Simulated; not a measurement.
# MoP, PBE with spin-orbit coupling: a self-consistent calculation at fixed positions

Program: an electronic-structure code (development build), plane waves with its own PAW datasets. The cell is a known structure type with other elements put in, at an estimated volume. It was generated, and needn't be a real material.

## Input

Lengths are in Å, energies in eV and positions fractional. Keys for the starting density, mixing and convergence are left out.

```yaml
crystal:
  lattice:
    - [3.25951, 0.0, 0.0]
    - [-1.629755, 2.822819, 0.0]
    - [0.0, 0.0, 3.195243]
  atoms:
    - { symbol: Mo, position: [0.0, 0.0, 0.0] }
    - { symbol: P, position: [0.6667, 0.3333, 0.5] }
kpoints:
  mp_grid: { grid: [6, 6, 6], shift: [0.0, 0.0, 0.0] }
magnetization:
  noncollinear: true
  spin_orbit: true
scf:
  occupations: { method: fermi_dirac }
hamiltonian:
  pseudopotentials: { kind: paw_fr }
  xc: pbe
basis:
  ecutwfc: 420
```

## Result

- Free energy: -5714.2382 eV per cell, -2857.1191 eV per atom (its zero depends on the PAW datasets)
- Energy extrapolated to zero smearing: -5714.2224 eV per cell
- Valence electrons: 19
- k-points at the start of the run: 52
- Spin: spinor wavefunctions, with every site's spin moment under 0.01 μB

Electrons near each atom are the smooth valence density's integral over a sphere (radii in Å: Mo 1.40, P 1.39). The spheres may overlap, only waves up to 11 Å⁻¹ are summed, and the values aren't ionic charges.

| Atom | Electrons |
|---|---|
| Mo 1 | 12.92 |
| P 2 | 5.14 |

Long-wave Fourier components of the smooth valence density, as its integral over the cell times exp(-iG·r), in electrons:

| h k l | d, Å | Re | Im |
|---|---|---|---|
| 0 0 1 | 3.195 | 6.22 | 0.00 |
| 0 1 0 | 2.823 | 6.43 | -1.31 |
| 1 0 0 | 2.823 | 6.43 | 1.31 |
| 1 -1 0 | 2.823 | 6.43 | -1.31 |
| 0 1 1 | 2.115 | 5.03 | 0.43 |
| 0 1 -1 | 2.115 | 5.03 | 0.43 |
| 1 0 1 | 2.115 | 5.03 | -0.43 |
| 1 0 -1 | 2.115 | 5.03 | -0.43 |
| 1 -1 1 | 2.115 | 5.03 | 0.43 |
| 1 -1 -1 | 2.115 | 5.03 | 0.43 |
| 1 1 0 | 1.630 | 2.67 | 0.00 |
| 1 -2 0 | 1.630 | 2.67 | 0.00 |
| 2 -1 0 | 1.630 | 2.67 | 0.00 |
| 0 0 2 | 1.598 | 2.41 | 0.00 |

This state isn't known to be the ground state.
